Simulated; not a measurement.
# Sb2Li2VAl, a composed functional: a self-consistent calculation at fixed positions

Program: an electronic-structure code (development build), plane waves with its own PAW datasets. The cell is a crystal's, with a point defect. It was generated, and needn't be a real material.

## Input

Lengths are in Å, energies in eV and positions fractional. Keys for the starting density, mixing and convergence are left out.

```yaml
crystal:
  lattice:
    - [-3.231672, -0.015192, 3.265765]
    - [3.193806, 0.000433, 3.227899]
    - [0.015625, 6.331445, -0.01476]
  atoms:
    - { symbol: Sb, position: [0.997504, 0.024183, 0.54505] }
    - { symbol: Sb, position: [0.576604, 0.480808, 0.931921] }
    - { symbol: Li, position: [0.009002, 0.545832, 0.776844] }
    - { symbol: Li, position: [0.482358, 0.01585, 0.290951] }
    - { symbol: V, position: [0.033901, 0.490479, 0.244611], spin: 2.0 }
    - { symbol: Al, position: [0.519785, 0.973348, 0.796126] }
kpoints:
  mp_grid: { grid: [4, 4, 3], shift: [0, 0, 0] }
magnetization:
  spin_polarized: true
scf:
  occupations: { method: fermi_dirac, width: 0.017 }
hamiltonian:
  pseudopotentials: { kind: paw }
  xc:
    exchange: hjs_pbesol
    correlation: pbesol
    exx: { coeff: 0.345, omega: 0.26 }
basis:
  ecutwfc: 420
```

## Result

- Free energy: -16717.6377 eV per cell, -2786.2730 eV per atom (its zero depends on the PAW datasets)
- Energy extrapolated to zero smearing: -16717.6376 eV per cell
- Valence electrons: 52
- k-points at the start of the run: 26
- Spin: collinear
- Total spin moment of the cell: about 3.8 μB

Electrons near each atom are the smooth valence density's integral over a sphere (radii in Å: Sb 1.40, Li 1.40, V 1.40, Al 1.40). The spheres may overlap, only waves up to 11 Å⁻¹ are summed, and the values aren't ionic charges. The spin moments are the program's own, from other spheres that don't overlap.

| Atom | Electrons | Spin moment, μB |
|---|---|---|
| Sb 1 | 13.29 | -0.05 |
| Sb 2 | 13.50 | -0.02 |
| Li 3 | 3.16 | -0.01 |
| Li 4 | 2.57 | 0.04 |
| V 5 | 11.75 | 3.02 |
| Al 6 | 2.21 | 0.03 |

Long-wave Fourier components of the smooth valence density, as its integral over the cell times exp(-iG·r), in electrons:

| h k l | d, Å | Re | Im |
|---|---|---|---|
| 0 0 1 | 6.331 | 0.10 | -0.40 |
| 1 0 0 | 4.594 | 10.3 | 3.23 |
| 0 1 0 | 4.541 | -9.09 | -3.12 |
| 1 0 -1 | 3.730 | -13.3 | 11.4 |
| 1 0 1 | 3.707 | -21.8 | -2.95 |
| 0 1 1 | 3.690 | -20.8 | 5.54 |
| 0 1 -1 | 3.689 | -19.7 | -4.43 |
| 1 1 0 | 3.247 | 5.30 | -2.77 |
| 1 -1 0 | 3.212 | 4.37 | -2.16 |
| 0 0 2 | 3.166 | 1.41 | 3.31 |
| 1 1 -1 | 2.894 | -3.25 | -14.9 |
| 1 1 1 | 2.884 | 1.13 | 12.0 |
| 1 -1 -1 | 2.870 | -5.61 | -18.4 |
| 1 -1 1 | 2.859 | 1.84 | 7.09 |

This state isn't known to be the ground state.
